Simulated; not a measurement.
# Ag2SnO, a composed functional: a self-consistent calculation at fixed positions

Program: an electronic-structure code (development build), plane waves with its own PAW datasets. The cell is a known structure type with other elements put in, then strained and with its atoms displaced. It was generated, and needn't be a real material.

## Input

Lengths are in Å, energies in eV and positions fractional. Keys for the starting density, mixing and convergence are left out.

```yaml
crystal:
  lattice:
    - [-0.123043, 3.141428, 3.247357]
    - [3.130661, -0.029347, 3.153661]
    - [3.159441, 3.076511, -0.058127]
  atoms:
    - { symbol: Ag, position: [0.296351, 0.277037, 0.25244] }
    - { symbol: Ag, position: [0.781365, 0.745464, 0.758154] }
    - { symbol: Sn, position: [0.441495, 0.497419, 0.502371] }
    - { symbol: O, position: [0.969687, 0.043329, 0.049353] }
kpoints:
  mp_grid: { grid: [5, 5, 5], shift: [0.5, 0.5, 0.0] }
magnetization:
  spin_polarized: false
scf:
  occupations: { method: fermi_dirac }
  lower_state_search: "off"
hamiltonian:
  pseudopotentials: { kind: paw }
  xc: { exchange: { slater: 0.68, pbe: 0.32 }, correlation: lyp }
basis:
  ecutwfc: 420
```

## Result

- Free energy: -21355.8558 eV per cell, -5338.9639 eV per atom (its zero depends on the PAW datasets)
- Energy extrapolated to zero smearing: -21355.8243 eV per cell
- Valence electrons: 58
- k-points at the start of the run: 63
- Spin: not polarised

Electrons near each atom are the smooth valence density's integral over a sphere (radii in Å: Ag 1.40, Sn 1.40, O 0.95). The spheres may overlap, only waves up to 11 Å⁻¹ are summed, and the values aren't ionic charges.

| Atom | Electrons |
|---|---|
| Ag 1 | 18.28 |
| Ag 2 | 18.10 |
| Sn 3 | 12.62 |
| O 4 | 5.35 |

Long-wave Fourier components of the smooth valence density, as its integral over the cell times exp(-iG·r), in electrons:

| h k l | d, Å | Re | Im |
|---|---|---|---|
| 1 0 0 | 3.786 | -5.40 | -2.19 |
| 0 0 1 | 3.683 | -4.25 | -1.36 |
| 0 1 0 | 3.644 | -7.45 | -1.26 |
| 1 1 1 | 3.598 | -0.71 | -6.46 |
| 1 1 0 | 3.227 | -12.2 | 11.0 |
| 0 1 1 | 3.203 | -13.7 | 0.25 |
| 1 0 1 | 3.123 | -12.4 | 9.49 |
| 1 0 -1 | 2.328 | 28.5 | -0.16 |
| 1 -1 0 | 2.269 | 28.0 | 0.27 |
| 2 1 1 | 2.255 | 23.6 | -7.32 |
| 0 1 -1 | 2.233 | 28.4 | -0.40 |
| 1 2 1 | 2.222 | 25.0 | -7.41 |
| 1 1 2 | 2.204 | 25.4 | -7.11 |
| 2 1 0 | 1.975 | 1.80 | -4.90 |

This state isn't known to be the ground state.
